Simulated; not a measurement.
# SnTl2As2S6, r2SCAN: a self-consistent calculation at fixed positions

Program: an electronic-structure code (development build), plane waves with its own PAW datasets. The cell is strained, with displaced atoms. It was generated, and needn't be a real material.

## Input

Lengths are in Å, energies in eV and positions fractional. Keys for the starting density, mixing and convergence are left out.

```yaml
crystal:
  lattice:
    - [6.812294, -0.056148, -0.050866]
    - [-3.454772, 6.024643, 0.047444]
    - [-0.054551, 0.027257, 7.207797]
  atoms:
    - { symbol: Sn, position: [0.005268, 0.004917, 0.004106] }
    - { symbol: Tl, position: [0.348025, 0.658817, 0.37483] }
    - { symbol: Tl, position: [0.662383, 0.330811, 0.622151] }
    - { symbol: As, position: [0.330648, 0.663524, 0.920218] }
    - { symbol: As, position: [0.674054, 0.337089, 0.070135] }
    - { symbol: S, position: [0.205282, 0.338492, 0.75914] }
    - { symbol: S, position: [0.675952, 0.876341, 0.760701] }
    - { symbol: S, position: [0.141114, 0.79332, 0.771342] }
    - { symbol: S, position: [0.789047, 0.651758, 0.230941] }
    - { symbol: S, position: [0.340415, 0.138582, 0.240045] }
    - { symbol: S, position: [0.858674, 0.200008, 0.227749] }
kpoints:
  mp_grid: { grid: [3, 3, 3], shift: [0.0, 0.0, 0.5] }
magnetization:
  spin_polarized: false
scf:
  occupations: { method: gaussian, width: 0.0333 }
  lower_state_search: "off"
hamiltonian:
  pseudopotentials: { kind: paw }
  xc: r2scan
basis:
  ecutwfc: 500
```

## Result

- Free energy: -44123.8796 eV per cell, -4011.2618 eV per atom (its zero depends on the PAW datasets)
- Energy extrapolated to zero smearing: -44123.8796 eV per cell
- Valence electrons: 106
- k-points at the start of the run: 14
- Spin: not polarised

Electrons near each atom are the smooth valence density's integral over a sphere (radii in Å: Sn 1.40, Tl 1.40, As 1.40, S 1.32). The spheres may overlap, only waves up to 11 Å⁻¹ are summed, and the values aren't ionic charges.

| Atom | Electrons |
|---|---|
| Sn 1 | 12.06 |
| Tl 2 | 11.12 |
| Tl 3 | 11.12 |
| As 4 | 14.14 |
| As 5 | 14.16 |
| S 6 | 5.27 |
| S 7 | 5.25 |
| S 8 | 5.35 |
| S 9 | 5.31 |
| S 10 | 5.26 |
| S 11 | 5.33 |

Long-wave Fourier components of the smooth valence density, as the integral over the cell of the density times exp(-iG·r), in electrons:

| h k l | d, Å | Re | Im |
|---|---|---|---|
| 0 0 1 | 7.207 | 23.6 | 0.32 |
| 0 1 0 | 5.996 | -8.98 | -1.10 |
| 1 -1 0 | 5.964 | -7.04 | 0.77 |
| 1 0 0 | 5.881 | -8.66 | 0.47 |
| 1 -1 -1 | 4.633 | 10.3 | 0.65 |
| 0 1 1 | 4.626 | 1.48 | 0.12 |
| 0 1 -1 | 4.593 | 11.7 | -0.24 |
| 1 0 -1 | 4.578 | 2.64 | -0.20 |
| 1 -1 1 | 4.558 | 0.56 | -1.80 |
| 1 0 1 | 4.536 | 14.1 | 0.29 |
| 0 0 2 | 3.603 | 2.49 | -0.11 |
| 1 -2 0 | 3.472 | 39.3 | -0.73 |
| 1 1 0 | 3.423 | 39.5 | -0.47 |
| 2 -1 0 | 3.405 | 38.6 | -1.91 |

This state isn't known to be the ground state.
